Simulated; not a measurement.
# Si4Ta4Ir4, r2SCAN: a self-consistent calculation at fixed positions

Program: an electronic-structure code (development build), plane waves with its own PAW datasets. The cell is a slab in vacuum. It was generated, and needn't be a real material.

## Input

Lengths are in Å, energies in eV and positions fractional. Keys for the starting density, mixing and convergence are left out.

```yaml
crystal:
  lattice:
    - [7.321248, 0.0, 0.0]
    - [0.004944, 7.168778, 0.0]
    - [0.0, 0.0, 15.643275]
  atoms:
    - { symbol: Si, position: [0.419299, 0.391214, 0.133374] }
    - { symbol: Si, position: [0.270742, 0.877335, 0.045095] }
    - { symbol: Si, position: [0.798173, 0.130962, 0.026867] }
    - { symbol: Si, position: [0.88257, 0.601555, 0.13615] }
    - { symbol: Ta, position: [0.252915, 0.661593, 0.194701] }
    - { symbol: Ta, position: [0.719792, 0.167848, 0.183628] }
    - { symbol: Ta, position: [0.612454, 0.79843, 0.086852] }
    - { symbol: Ta, position: [0.102089, 0.339153, 0.078651] }
    - { symbol: Ir, position: [0.708879, 0.427702, 0.053192] }
    - { symbol: Ir, position: [0.997582, 0.941586, 0.115772] }
    - { symbol: Ir, position: [0.334853, 0.081141, 0.161656] }
    - { symbol: Ir, position: [0.365305, 0.542634, 0.012675] }
kpoints:
  mp_grid: { grid: [3, 3, 1], shift: [0.0, 0.5, 0.0] }
magnetization:
  spin_polarized: false
scf:
  occupations: { method: fermi_dirac }
  lower_state_search: "off"
hamiltonian:
  pseudopotentials: { kind: paw }
  xc: r2scan
basis:
  ecutwfc: 500
```

## Result

- Free energy: -90117.1852 eV per cell, -7509.7654 eV per atom (its zero depends on the PAW datasets)
- Energy extrapolated to zero smearing: -90116.9953 eV per cell
- Valence electrons: 136
- k-points at the start of the run: 5
- Spin: not polarised

Electrons near each atom are the smooth valence density's integral over a sphere (radii in Å: Si 1.40, Ta 1.40, Ir 1.40). The spheres may overlap, only waves up to 11 Å⁻¹ are summed, and the values aren't ionic charges.

| Atom | Electrons |
|---|---|
| Si 1 | 4.22 |
| Si 2 | 3.61 |
| Si 3 | 3.68 |
| Si 4 | 3.75 |
| Ta 5 | 10.92 |
| Ta 6 | 10.94 |
| Ta 7 | 10.97 |
| Ta 8 | 11.07 |
| Ir 9 | 16.33 |
| Ir 10 | 16.07 |
| Ir 11 | 15.99 |
| Ir 12 | 16.10 |

Long-wave Fourier components of the smooth valence density, as its integral over the cell times exp(-iG·r), in electrons:

| h k l | d, Å | Re | Im |
|---|---|---|---|
| 0 0 1 | 15.643 | 97.4 | -75.2 |
| 0 0 2 | 7.822 | 22.8 | -87.2 |
| 1 0 0 | 7.321 | -8.39 | -8.82 |
| 0 1 0 | 7.169 | -4.31 | -3.90 |
| 1 0 1 | 6.631 | -13.4 | -1.82 |
| 1 0 -1 | 6.631 | 0.40 | -3.95 |
| 0 1 1 | 6.517 | -14.3 | -13.1 |
| 0 1 -1 | 6.517 | -7.72 | 8.56 |
| 1 0 2 | 5.345 | -7.04 | 4.74 |
| 1 0 -2 | 5.345 | -2.01 | 8.67 |
| 0 1 2 | 5.285 | -28.3 | -8.76 |
| 0 1 -2 | 5.285 | -20.8 | 11.2 |
| 0 0 3 | 5.214 | -19.7 | -46.5 |
| 1 1 0 | 5.124 | 22.0 | -0.94 |

This state isn't known to be the ground state.
